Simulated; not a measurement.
# Sr2Sn2H2Gd2, r2SCAN +U: a self-consistent calculation at fixed positions

Program: an electronic-structure code (development build), plane waves with its own PAW datasets. The cell is a known structure type with other elements put in, at an estimated volume. It was generated, and needn't be a real material.

## Input

Lengths are in Å, energies in eV and positions fractional. Keys for the starting density, mixing and convergence are left out.

```yaml
crystal:
  lattice:
    - [2.32682726, 4.03018817, 0.0]
    - [6.98048179, -4.03018817, 0.0]
    - [0.0, 0.0, 5.38893341]
  atoms:
    - { symbol: Sr, position: [0.0, 0.0, 0.0] }
    - { symbol: Sr, position: [0.5, 0.5, 0.0] }
    - { symbol: Sn, position: [0.0, 0.3333, 0.4521] }
    - { symbol: Sn, position: [0.5, 0.8333, 0.4521] }
    - { symbol: H, position: [0.0, 0.6667, 0.9366] }
    - { symbol: H, position: [0.5, 0.1667, 0.9366] }
    - { symbol: Gd, position: [0.0, 0.6667, 0.6006] }
    - { symbol: Gd, position: [0.5, 0.1667, 0.6006] }
kpoints:
  mp_grid: { grid: [4, 3, 4], shift: [0.0, 0.5, 0.0] }
magnetization:
  spin_polarized: true
scf:
  occupations: { method: fermi_dirac, width: 0.0247 }
hamiltonian:
  pseudopotentials: { kind: paw }
  xc: r2scan
  hubbard:
    projectors: all-electron-ortho-atomic
    sites: [{ species: Gd, l: f, u_eff: 4.99 }]
basis:
  ecutwfc: 500
```

## Result

- Free energy: -37913.5061 eV per cell, -4739.1883 eV per atom (its zero depends on the PAW datasets)
- Energy extrapolated to zero smearing: -37913.5061 eV per cell
- Valence electrons: 86
- k-points at the start of the run: 26 (the crystal's symmetry wasn't imposed)
- Spin: collinear
- Total spin moment of the cell: about 0.0 μB

Electrons near each atom are the smooth valence density's integral over a sphere (radii in Å: Sr 1.40, Sn 1.40, H 0.66, Gd 1.40). The spheres may overlap, only waves up to 11 Å⁻¹ are summed, and the values aren't ionic charges. The spin moments are the program's own, from other spheres that don't overlap.

| Atom | Electrons | Spin moment, μB |
|---|---|---|
| Sr 1 | 7.99 | 0.01 |
| Sr 2 | 7.99 | -0.01 |
| Sn 3 | 12.58 | -0.01 |
| Sn 4 | 12.58 | 0.01 |
| H 5 | 0.74 | 0.00 |
| H 6 | 0.74 | 0.00 |
| Gd 7 | 16.00 | -6.57 |
| Gd 8 | 16.00 | 6.57 |

Long-wave Fourier components of the smooth valence density, as its integral over the cell times exp(-iG·r), in electrons:

| h k l | d, Å | Re | Im |
|---|---|---|---|
| 0 0 1 | 5.389 | -29.8 | 11.1 |
| 1 -1 0 | 4.030 | -11.7 | -5.97 |
| 0 2 0 | 4.030 | -11.7 | -5.97 |
| 1 1 0 | 4.030 | -11.7 | 5.97 |
| 1 -1 1 | 3.228 | 42.6 | -4.74 |
| 1 -1 -1 | 3.228 | 10.1 | 3.98 |
| 0 2 1 | 3.228 | 42.6 | -4.75 |
| 0 2 -1 | 3.228 | 10.1 | 3.99 |
| 1 1 1 | 3.228 | 10.1 | -3.98 |
| 1 1 -1 | 3.228 | 42.6 | 4.74 |
| 0 0 2 | 2.695 | 27.1 | -8.56 |
| 1 -3 0 | 2.327 | 36.2 | 0.00 |
| 2 0 0 | 2.327 | 36.2 | 0.00 |
| 1 3 0 | 2.327 | 36.2 | 0.00 |

This state isn't known to be the ground state.
